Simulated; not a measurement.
# Ru4Tl4Lu4, a composed functional: a self-consistent calculation at fixed positions

Program: an electronic-structure code (development build), plane waves with its own PAW datasets. The cell is a known structure type with other elements put in, then strained and with its atoms displaced. It was generated, and needn't be a real material.

## Input

Lengths are in Å, energies in eV and positions fractional. Keys for the starting density, mixing and convergence are left out.

```yaml
crystal:
  lattice:
    - [7.401068, -0.076618, -0.082459]
    - [-0.047492, 4.553584, 0.062552]
    - [-0.087668, 0.107289, 7.838133]
  atoms:
    - { symbol: Ru, position: [0.180762, 0.246478, 0.580018] }
    - { symbol: Ru, position: [0.339283, 0.763014, 0.079001] }
    - { symbol: Ru, position: [0.667731, 0.181862, 0.946641] }
    - { symbol: Ru, position: [0.83429, 0.702069, 0.437104] }
    - { symbol: Tl, position: [0.802165, 0.269158, 0.605252] }
    - { symbol: Tl, position: [0.706359, 0.755894, 0.11473] }
    - { symbol: Tl, position: [0.295129, 0.269149, 0.884715] }
    - { symbol: Tl, position: [0.235864, 0.737737, 0.3889] }
    - { symbol: Lu, position: [0.476488, 0.239165, 0.306106] }
    - { symbol: Lu, position: [0.006804, 0.692785, 0.807154] }
    - { symbol: Lu, position: [0.988881, 0.238649, 0.211283] }
    - { symbol: Lu, position: [0.515083, 0.719356, 0.692925] }
kpoints:
  mp_grid: { grid: [3, 4, 3], shift: [0.0, 0.0, 0.0] }
magnetization:
  spin_polarized: false
scf:
  occupations: { method: fermi_dirac, width: 0.1117 }
  lower_state_search: "off"
hamiltonian:
  pseudopotentials: { kind: paw }
  xc: { exchange: { rpw86: 0.56, b88: 0.44 }, correlation: pbe }
basis:
  ecutwfc: 420
```

## Result

- Free energy: -128821.8307 eV per cell, -10735.1526 eV per atom (its zero depends on the PAW datasets)
- Energy extrapolated to zero smearing: -128821.6051 eV per cell
- Valence electrons: 216
- k-points at the start of the run: 19
- Spin: not polarised

Electrons near each atom are the smooth valence density's integral over a sphere (radii in Å: Ru 1.40, Tl 1.40, Lu 1.40). The spheres may overlap, only waves up to 11 Å⁻¹ are summed, and the values aren't ionic charges.

| Atom | Electrons |
|---|---|
| Ru 1 | 15.14 |
| Ru 2 | 15.14 |
| Ru 3 | 15.20 |
| Ru 4 | 15.22 |
| Tl 5 | 11.69 |
| Tl 6 | 11.73 |
| Tl 7 | 11.62 |
| Tl 8 | 11.64 |
| Lu 9 | 22.85 |
| Lu 10 | 22.80 |
| Lu 11 | 22.77 |
| Lu 12 | 22.79 |

Long-wave Fourier components of the smooth valence density, as its integral over the cell times exp(-iG·r), in electrons:

| h k l | d, Å | Re | Im |
|---|---|---|---|
| 0 0 1 | 7.835 | -2.72 | -1.91 |
| 1 0 0 | 7.399 | -2.81 | -1.45 |
| 1 0 -1 | 5.439 | -2.99 | -0.33 |
| 1 0 1 | 5.321 | -4.88 | 3.63 |
| 0 1 0 | 4.552 | -8.24 | -0.98 |
| 0 1 1 | 3.983 | -22.4 | -8.98 |
| 0 0 2 | 3.917 | -25.4 | -0.48 |
| 1 -1 0 | 3.912 | -4.36 | 4.20 |
| 0 1 -1 | 3.890 | 38.7 | 13.1 |
| 1 1 0 | 3.842 | -11.3 | -2.10 |
| 2 0 0 | 3.699 | 21.8 | 8.52 |
| 1 -1 -1 | 3.550 | -14.5 | 5.22 |
| 1 0 -2 | 3.494 | -8.91 | 1.02 |
| 1 1 1 | 3.465 | 5.40 | 3.61 |

This state isn't known to be the ground state.
